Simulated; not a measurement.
# Tl4Mg4, r2SCAN: a self-consistent calculation at fixed positions

Program: an electronic-structure code (development build), plane waves with its own PAW datasets. The cell is a crystal's, with a point defect. It was generated, and needn't be a real material.

## Input

Lengths are in Å, energies in eV and positions fractional. Keys for the starting density, mixing and convergence are left out.

```yaml
crystal:
  lattice:
    - [7.302208, 0.080162, 0.035605]
    - [0.080162, 7.095408, -0.011643]
    - [0.017802, -0.005821, 3.640373]
  atoms:
    - { symbol: Tl, position: [0.24656, 0.239862, 0.564072] }
    - { symbol: Mg, position: [0.23018, 0.755891, 0.423548] }
    - { symbol: Tl, position: [0.761095, 0.233442, 0.475521] }
    - { symbol: Tl, position: [0.763347, 0.716227, 0.475419] }
    - { symbol: Tl, position: [0.000499, 0.003855, 0.056025] }
    - { symbol: Mg, position: [0.989343, 0.524975, 0.990215] }
    - { symbol: Mg, position: [0.470515, 0.991413, 0.029803] }
    - { symbol: Mg, position: [0.528165, 0.508688, 0.985503] }
kpoints:
  mp_grid: { grid: [3, 3, 5], shift: [0.0, 0.0, 0.0] }
magnetization:
  spin_polarized: false
scf:
  occupations: { method: fermi_dirac }
  lower_state_search: "off"
hamiltonian:
  pseudopotentials: { kind: paw }
  xc: r2scan
basis:
  ecutwfc: 500
```

## Result

- Free energy: -53538.7166 eV per cell, -6692.3396 eV per atom (its zero depends on the PAW datasets)
- Energy extrapolated to zero smearing: -53538.6541 eV per cell
- Valence electrons: 92
- k-points at the start of the run: 23
- Spin: not polarised

Electrons near each atom are the smooth valence density's integral over a sphere (radii in Å: Tl 1.40, Mg 1.40). The spheres may overlap, only waves up to 11 Å⁻¹ are summed, and the values aren't ionic charges.

| Atom | Electrons |
|---|---|
| Tl 1 | 11.37 |
| Mg 2 | 8.90 |
| Tl 3 | 11.40 |
| Tl 4 | 11.43 |
| Tl 5 | 11.44 |
| Mg 6 | 8.90 |
| Mg 7 | 8.80 |
| Mg 8 | 8.80 |

Long-wave Fourier components of the smooth valence density, as its integral over the cell times exp(-iG·r), in electrons:

| h k l | d, Å | Re | Im |
|---|---|---|---|
| 1 0 0 | 7.301 | 5.75 | 2.81 |
| 0 1 0 | 7.094 | 2.22 | -0.28 |
| 1 1 0 | 5.145 | 0.13 | -4.59 |
| 1 -1 0 | 5.032 | 3.29 | -6.85 |
| 2 0 0 | 3.650 | -2.06 | 1.40 |
| 0 0 1 | 3.640 | -0.37 | -5.96 |
| 0 2 0 | 3.547 | -0.71 | -8.27 |
| 2 1 0 | 3.276 | 1.59 | 6.29 |
| 1 0 1 | 3.271 | -0.41 | -3.10 |
| 1 0 -1 | 3.245 | -3.41 | 0.93 |
| 0 1 -1 | 3.243 | -6.35 | 7.23 |
| 0 1 1 | 3.234 | 6.09 | -2.51 |
| 1 2 0 | 3.219 | 2.71 | -1.98 |
| 2 -1 0 | 3.217 | -0.77 | 1.65 |

This state isn't known to be the ground state.
